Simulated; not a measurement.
# O4Bi2IEr, PBE: a self-consistent calculation at fixed positions

Program: an electronic-structure code (development build), plane waves with its own PAW datasets. The cell is strained, with displaced atoms. It was generated, and needn't be a real material.

## Input

Lengths are in Å, energies in eV and positions fractional. Keys for the starting density, mixing and convergence are left out.

```yaml
crystal:
  lattice:
    - [3.58951, -0.071622, 0.072291]
    - [-0.071622, 3.975478, 0.015998]
    - [0.177568, 0.039295, 9.779722]
  atoms:
    - { symbol: O, position: [0.995908, 0.508442, 0.139568] }
    - { symbol: O, position: [0.480705, 0.004329, 0.131168] }
    - { symbol: O, position: [6.0e-06, 0.495202, 0.854489] }
    - { symbol: O, position: [0.48892, 0.988757, 0.859909] }
    - { symbol: Bi, position: [0.500419, 0.498714, 0.260679] }
    - { symbol: Bi, position: [0.50337, 0.505886, 0.741029] }
    - { symbol: I, position: [0.995897, 0.995761, 0.50667] }
    - { symbol: Er, position: [0.993745, 0.011369, 0.002129] }
kpoints:
  mp_grid: { grid: [5, 5, 2], shift: [0.0, 0.0, 0.0] }
magnetization:
  spin_polarized: false
scf:
  occupations: { method: cold, width: 0.0962 }
  lower_state_search: "off"
hamiltonian:
  pseudopotentials: { kind: paw }
  xc: pbe
total_charge: -1
basis:
  ecutwfc: 420
```

## Result

- Free energy: -46651.6446 eV per cell, -5831.4556 eV per atom (its zero depends on the PAW datasets)
- Energy extrapolated to zero smearing: -46651.6509 eV per cell
- Valence electrons: 94
- k-points at the start of the run: 26
- Spin: not polarised

Electrons near each atom are the smooth valence density's integral over a sphere (radii in Å: O 0.95, Bi 1.40, I 1.40, Er 1.40). The spheres may overlap, only waves up to 11 Å⁻¹ are summed, and the values aren't ionic charges.

| Atom | Electrons |
|---|---|
| O 1 | 5.75 |
| O 2 | 5.72 |
| O 3 | 5.77 |
| O 4 | 5.72 |
| Bi 5 | 12.89 |
| Bi 6 | 12.97 |
| I 7 | 15.22 |
| Er 8 | 20.35 |

Long-wave Fourier components of the smooth valence density, as its integral over the cell times exp(-iG·r), in electrons:

| h k l | d, Å | Re | Im |
|---|---|---|---|
| 0 0 1 | 9.774 | 18.2 | 0.76 |
| 0 0 2 | 4.887 | 5.75 | -1.57 |
| 0 1 0 | 3.973 | 9.51 | -0.26 |
| 0 1 1 | 3.692 | 5.70 | -0.96 |
| 0 1 -1 | 3.669 | 6.68 | -1.61 |
| 1 0 0 | 3.586 | 9.34 | 0.33 |
| 1 0 1 | 3.409 | 5.20 | -0.03 |
| 1 0 -1 | 3.325 | 5.73 | -0.39 |
| 0 0 3 | 3.258 | -8.62 | -0.45 |
| 0 1 2 | 3.097 | 42.1 | -2.51 |
| 0 1 -2 | 3.069 | 41.9 | 0.35 |
| 1 0 2 | 2.946 | 38.9 | -0.66 |
| 1 0 -2 | 2.839 | 37.7 | 2.07 |
| 1 -1 0 | 2.714 | 20.0 | 0.71 |

This state isn't known to be the ground state.
